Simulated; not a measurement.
# VRu, revPBE: a self-consistent calculation at fixed positions

Program: an electronic-structure code (development build), plane waves with its own PAW datasets. The cell is a known structure type with other elements put in, then strained and with its atoms displaced. It was generated, and needn't be a real material.

## Input

Lengths are in Å, energies in eV and positions fractional. Keys for the starting density, mixing and convergence are left out.

```yaml
crystal:
  lattice:
    - [3.024848, -0.01695, 0.101492]
    - [-0.01695, 2.95142, 0.011614]
    - [0.101492, 0.011614, 2.916976]
  atoms:
    - { symbol: V, position: [0.492511, 0.542241, 0.4771] }
    - { symbol: Ru, position: [0.981996, 0.026592, 0.028137] }
kpoints:
  mp_grid: { grid: [6, 6, 6], shift: [0.0, 0.5, 0.0] }
magnetization:
  spin_polarized: false
scf:
  occupations: { method: fermi_dirac }
  lower_state_search: "off"
hamiltonian:
  pseudopotentials: { kind: paw }
  xc: revpbe
basis:
  ecutwfc: 420
```

## Result

- Free energy: -8799.7777 eV per cell, -4399.8889 eV per atom (its zero depends on the PAW datasets)
- Energy extrapolated to zero smearing: -8799.7321 eV per cell
- Valence electrons: 29
- k-points at the start of the run: 108
- Spin: not polarised

Electrons near each atom are the smooth valence density's integral over a sphere (radii in Å: V 1.40, Ru 1.40). The spheres may overlap, only waves up to 11 Å⁻¹ are summed, and the values aren't ionic charges.

| Atom | Electrons |
|---|---|
| V 1 | 12.75 |
| Ru 2 | 15.53 |

Long-wave Fourier components of the smooth valence density, as its integral over the cell times exp(-iG·r), in electrons:

| h k l | d, Å | Re | Im |
|---|---|---|---|
| 1 0 0 | 3.019 | 1.28 | 0.72 |
| 0 1 0 | 2.951 | 1.42 | 0.60 |
| 0 0 1 | 2.912 | 1.16 | -2.87 |
| 1 0 1 | 2.171 | 12.6 | 0.77 |
| 1 -1 0 | 2.123 | 11.8 | 3.61 |
| 1 1 0 | 2.098 | 12.0 | -1.63 |
| 0 1 1 | 2.082 | 11.6 | -2.78 |
| 0 1 -1 | 2.064 | 11.4 | -2.27 |
| 1 0 -1 | 2.028 | 11.3 | 1.12 |
| 1 -1 1 | 1.751 | 0.16 | -1.64 |
| 1 1 1 | 1.747 | -0.41 | -0.66 |
| 1 -1 -1 | 1.682 | -0.76 | 1.05 |
| 1 1 -1 | 1.661 | -0.17 | 2.03 |
| 2 0 0 | 1.510 | 6.77 | 1.05 |

This state isn't known to be the ground state.
